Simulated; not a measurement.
# Pb4S4H2I2, a composed functional: a self-consistent calculation at fixed positions

Program: an electronic-structure code (development build), plane waves with its own PAW datasets. The cell is a known structure type with other elements put in, at an estimated volume. It was generated, and needn't be a real material.

## Input

Lengths are in Å, energies in eV and positions fractional. Keys for the starting density, mixing and convergence are left out.

```yaml
crystal:
  lattice:
    - [0.0, 4.397274, 0.0]
    - [7.357051, -2.198637, 0.0]
    - [3.625468, 0.0, -9.625003]
  atoms:
    - { symbol: Pb, position: [0.65087, 0.30174, 0.46014] }
    - { symbol: Pb, position: [0.34913, 0.69826, 0.53986] }
    - { symbol: Pb, position: [0.66367, 0.32734, 0.85829] }
    - { symbol: Pb, position: [0.33633, 0.67266, 0.14171] }
    - { symbol: S, position: [0.7482, 0.4964, 0.612] }
    - { symbol: S, position: [0.2518, 0.5036, 0.388] }
    - { symbol: S, position: [0.7387, 0.4774, 0.172] }
    - { symbol: S, position: [0.2613, 0.5226, 0.828] }
    - { symbol: H, position: [0.6907, 0.3814, 0.1164] }
    - { symbol: H, position: [0.3093, 0.6186, 0.8836] }
    - { symbol: I, position: [0.49248, 0.98496, 0.7671] }
    - { symbol: I, position: [0.50752, 0.01504, 0.2329] }
kpoints:
  mp_grid: { grid: [4, 3, 2], shift: [0.5, 0.5, 0.5] }
magnetization:
  spin_polarized: false
scf:
  occupations: { method: fermi_dirac }
  lower_state_search: "off"
hamiltonian:
  pseudopotentials: { kind: paw }
  xc: { exchange: r2scan, correlation: pbe }
basis:
  ecutwfc: 500
```

## Result

- Free energy: -66384.3186 eV per cell, -5532.0266 eV per atom (its zero depends on the PAW datasets)
- Energy extrapolated to zero smearing: -66384.3184 eV per cell
- Valence electrons: 116
- k-points at the start of the run: 12
- Spin: not polarised

Electrons near each atom are the smooth valence density's integral over a sphere (radii in Å: Pb 1.40, S 1.32, H 0.66, I 1.40). The spheres may overlap, only waves up to 11 Å⁻¹ are summed, and the values aren't ionic charges.

| Atom | Electrons |
|---|---|
| Pb 1 | 12.07 |
| Pb 2 | 12.07 |
| Pb 3 | 12.14 |
| Pb 4 | 12.14 |
| S 5 | 5.72 |
| S 6 | 5.72 |
| S 7 | 6.00 |
| S 8 | 6.00 |
| H 9 | 1.13 |
| H 10 | 1.13 |
| I 11 | 15.17 |
| I 12 | 15.17 |

Long-wave Fourier components of the smooth valence density, as its integral over the cell times exp(-iG·r), in electrons:

| h k l | d, Å | Re | Im |
|---|---|---|---|
| 0 0 1 | 9.625 | -7.19 | 0.00 |
| 0 1 0 | 6.885 | -10.4 | 0.00 |
| 0 1 1 | 6.860 | 11.8 | 0.00 |
| 0 1 -1 | 4.849 | -0.16 | 0.00 |
| 0 1 2 | 4.823 | -2.15 | 0.00 |
| 0 0 2 | 4.812 | -15.8 | 0.00 |
| 1 0 0 | 4.189 | -48.4 | 0.00 |
| 1 -1 0 | 4.189 | -48.4 | 0.00 |
| 1 0 1 | 4.001 | -3.69 | 0.00 |
| 1 -1 -1 | 4.001 | -3.69 | 0.00 |
| 1 0 -1 | 3.699 | 6.02 | 0.00 |
| 1 -1 1 | 3.699 | 6.02 | 0.00 |
| 0 2 1 | 3.679 | -2.88 | 0.00 |
| 0 2 0 | 3.442 | 12.1 | 0.00 |

This state isn't known to be the ground state.
